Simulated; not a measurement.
# Ti4O12Sr4, PBE +U: a self-consistent calculation at fixed positions

Program: an electronic-structure code (development build), plane waves with its own PAW datasets. The cell is a crystal's, with a point defect. It was generated, and needn't be a real material.

## Input

Lengths are in Å, energies in eV and positions fractional. Keys for the starting density, mixing and convergence are left out.

```yaml
crystal:
  lattice:
    - [3.89222194, 3.89222194, 0.0]
    - [-3.89222194, 3.89222194, 0.0]
    - [0.0, 0.0, 7.78444388]
  atoms:
    - { symbol: Ti, position: [0.0, 0.0, 0.0], spin: 1.0 }
    - { symbol: Ti, position: [0.0, 0.0, 0.5] }
    - { symbol: Ti, position: [0.5, 0.5, 0.0] }
    - { symbol: Ti, position: [0.5, 0.5, 0.5] }
    - { symbol: O, position: [0.264815603, 0.735184397, 0.0] }
    - { symbol: O, position: [0.25, 0.75, 0.5] }
    - { symbol: O, position: [0.735184397, 0.264815603, 0.0] }
    - { symbol: O, position: [0.75, 0.25, 0.5] }
    - { symbol: O, position: [0.264815603, 0.264815603, 0.0] }
    - { symbol: O, position: [0.25, 0.25, 0.5] }
    - { symbol: O, position: [0.735184397, 0.735184397, 0.0] }
    - { symbol: O, position: [0.75, 0.75, 0.5] }
    - { symbol: O, position: [0.0, 0.0, 0.264815603] }
    - { symbol: O, position: [0.0, 0.0, 0.735184397] }
    - { symbol: O, position: [0.5, 0.5, 0.25] }
    - { symbol: O, position: [0.5, 0.5, 0.75] }
    - { symbol: Sr, position: [0.5, 0.0, 0.25] }
    - { symbol: Sr, position: [0.5, 0.0, 0.75] }
    - { symbol: Sr, position: [0.0, 0.5, 0.25] }
    - { symbol: Sr, position: [0.0, 0.5, 0.75] }
kpoints:
  mp_grid: { grid: [3, 3, 3], shift: [0.5, 0.5, 0.5] }
magnetization:
  spin_polarized: true
scf:
  occupations: { method: fermi_dirac }
hamiltonian:
  pseudopotentials: { kind: paw }
  xc: pbe
  hubbard:
    projectors: all-electron-ortho-atomic
    sites: [{ species: Ti, l: d, u_eff: 4.05 }]
basis:
  ecutwfc: 420
total_charge: -1
```

## Result

- Free energy: -30990.0061 eV per cell, -1549.5003 eV per atom (its zero depends on the PAW datasets)
- Energy extrapolated to zero smearing: -30990.0059 eV per cell
- Valence electrons: 161
- k-points at the start of the run: 14 (the crystal's symmetry wasn't imposed)
- Spin: collinear
- Total spin moment of the cell: about 1.0 μB

Electrons near each atom are the smooth valence density's integral over a sphere (radii in Å: Ti 1.40, O 0.95, Sr 1.40). The spheres may overlap, only waves up to 11 Å⁻¹ are summed, and the values aren't ionic charges. The spin moments are the program's own, from other spheres that don't overlap.

| Atom | Electrons | Spin moment, μB |
|---|---|---|
| Ti 1 | 11.41 | 0.69 |
| Ti 2 | 12.56 | 0.02 |
| Ti 3 | 13.01 | 0.02 |
| Ti 4 | 12.10 | 0.01 |
| O 5 | 5.81 | -0.01 |
| O 6 | 5.79 | 0.00 |
| O 7 | 5.81 | -0.01 |
| O 8 | 5.79 | 0.00 |
| O 9 | 5.81 | -0.01 |
| O 10 | 5.79 | 0.00 |
| O 11 | 5.81 | -0.01 |
| O 12 | 5.79 | 0.00 |
| O 13 | 5.80 | 0.00 |
| O 14 | 5.80 | 0.00 |
| O 15 | 5.79 | 0.00 |
| O 16 | 5.79 | 0.00 |
| Sr 17 | 8.09 | 0.00 |
| Sr 18 | 8.09 | 0.00 |
| Sr 19 | 8.10 | 0.00 |
| Sr 20 | 8.10 | 0.00 |

Long-wave Fourier components of the smooth valence density, as its integral over the cell times exp(-iG·r), in electrons:

| h k l | d, Å | Re | Im |
|---|---|---|---|
| 0 0 1 | 7.784 | -1.01 | 0.00 |
| 0 1 0 | 5.504 | -2.04 | 0.00 |
| 1 0 0 | 5.504 | -2.07 | 0.00 |
| 0 1 1 | 4.494 | -2.96 | 0.00 |
| 0 1 -1 | 4.494 | -2.96 | 0.00 |
| 1 0 1 | 4.494 | -3.00 | 0.00 |
| 1 0 -1 | 4.494 | -3.00 | 0.00 |
| 0 0 2 | 3.892 | 30.7 | 0.00 |
| 1 1 0 | 3.892 | 30.7 | 0.00 |
| 1 -1 0 | 3.892 | 30.7 | 0.00 |
| 1 1 1 | 3.481 | -0.65 | 0.00 |
| 1 1 -1 | 3.481 | -0.65 | 0.00 |
| 1 -1 1 | 3.481 | -0.65 | 0.00 |
| 1 -1 -1 | 3.481 | -0.65 | 0.00 |

This state isn't known to be the ground state.
